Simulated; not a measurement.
# Pb2Tl4Hf2Se8, a composed functional: a self-consistent calculation at fixed positions

Program: an electronic-structure code (development build), plane waves with its own PAW datasets. The cell is a slab in vacuum. It was generated, and needn't be a real material.

## Input

Lengths are in Å, energies in eV and positions fractional. Keys for the starting density, mixing and convergence are left out.

```yaml
crystal:
  lattice:
    - [8.654541, 0.0, 0.0]
    - [0.005564, -7.124992, 0.0]
    - [0.0, 0.0, 23.31862387]
  atoms:
    - { symbol: Pb, position: [0.592107, 0.772208, 0.36849481] }
    - { symbol: Pb, position: [0.330001, 0.254571, 0.36451551] }
    - { symbol: Tl, position: [0.341583, 0.992856, 0.53021088] }
    - { symbol: Tl, position: [0.791871, 0.937542, 0.53821562] }
    - { symbol: Tl, position: [0.082142, 0.498069, 0.53081918] }
    - { symbol: Tl, position: [0.562242, 0.50262, 0.52920584] }
    - { symbol: Hf, position: [0.060171, 0.821963, 0.37612522] }
    - { symbol: Hf, position: [0.845985, 0.307409, 0.37382911] }
    - { symbol: Se, position: [0.049629, 0.095884, 0.45451711] }
    - { symbol: Se, position: [0.539404, 0.844281, 0.63353834] }
    - { symbol: Se, position: [0.332442, 0.363929, 0.63548449] }
    - { symbol: Se, position: [0.845881, 0.619262, 0.4355393] }
    - { symbol: Se, position: [0.292164, 0.656834, 0.4453597] }
    - { symbol: Se, position: [0.764988, 0.315343, 0.62745603] }
    - { symbol: Se, position: [0.130168, 0.821712, 0.63112097] }
    - { symbol: Se, position: [0.665748, 0.158263, 0.43871589] }
kpoints:
  mp_grid: { grid: [2, 3, 1], shift: [0.5, 0.0, 0.0] }
magnetization:
  spin_polarized: false
scf:
  occupations: { method: gaussian, width: 0.281 }
  lower_state_search: "off"
hamiltonian:
  pseudopotentials: { kind: paw }
  xc: { exchange: r2scan, correlation: pbe }
efield:
  axis: 3
  dipole_correction: true
  amplitude: -0.147
basis:
  ecutwfc: 500
```

## Result

- Free energy: -144941.4980 eV per cell, -9058.8436 eV per atom (its zero depends on the PAW datasets)
- Energy extrapolated to zero smearing: -144941.1115 eV per cell
- Valence electrons: 260
- k-points at the start of the run: 3
- Spin: not polarised

Electrons near each atom are the smooth valence density's integral over a sphere (radii in Å: Pb 1.40, Tl 1.40, Hf 1.40, Se 1.40). The spheres may overlap, only waves up to 11 Å⁻¹ are summed, and the values aren't ionic charges.

| Atom | Electrons |
|---|---|
| Pb 1 | 11.80 |
| Pb 2 | 11.75 |
| Tl 3 | 11.16 |
| Tl 4 | 11.14 |
| Tl 5 | 11.13 |
| Tl 6 | 11.13 |
| Hf 7 | 23.58 |
| Hf 8 | 23.72 |
| Se 9 | 14.98 |
| Se 10 | 14.60 |
| Se 11 | 14.57 |
| Se 12 | 15.12 |
| Se 13 | 14.94 |
| Se 14 | 14.62 |
| Se 15 | 14.61 |
| Se 16 | 15.10 |

Long-wave Fourier components of the smooth valence density, as its integral over the cell times exp(-iG·r), in electrons:

| h k l | d, Å | Re | Im |
|---|---|---|---|
| 0 0 1 | 23.319 | -207 | -21.6 |
| 0 0 2 | 11.659 | 84.0 | 35.5 |
| 1 0 0 | 8.655 | 16.7 | 7.91 |
| 1 0 1 | 8.114 | -2.58 | -32.1 |
| 1 0 -1 | 8.114 | -26.8 | 17.7 |
| 0 0 3 | 7.773 | 34.8 | -37.9 |
| 0 1 0 | 7.125 | 2.85 | 6.29 |
| 1 0 2 | 6.949 | -8.38 | 40.9 |
| 1 0 -2 | 6.949 | 26.0 | -31.9 |
| 0 1 1 | 6.814 | -4.28 | -8.26 |
| 0 1 -1 | 6.814 | -0.41 | -4.07 |
| 0 1 2 | 6.080 | 3.16 | 8.15 |
| 0 1 -2 | 6.080 | -0.77 | 2.75 |
| 0 0 4 | 5.830 | -86.0 | 30.0 |

This state isn't known to be the ground state.
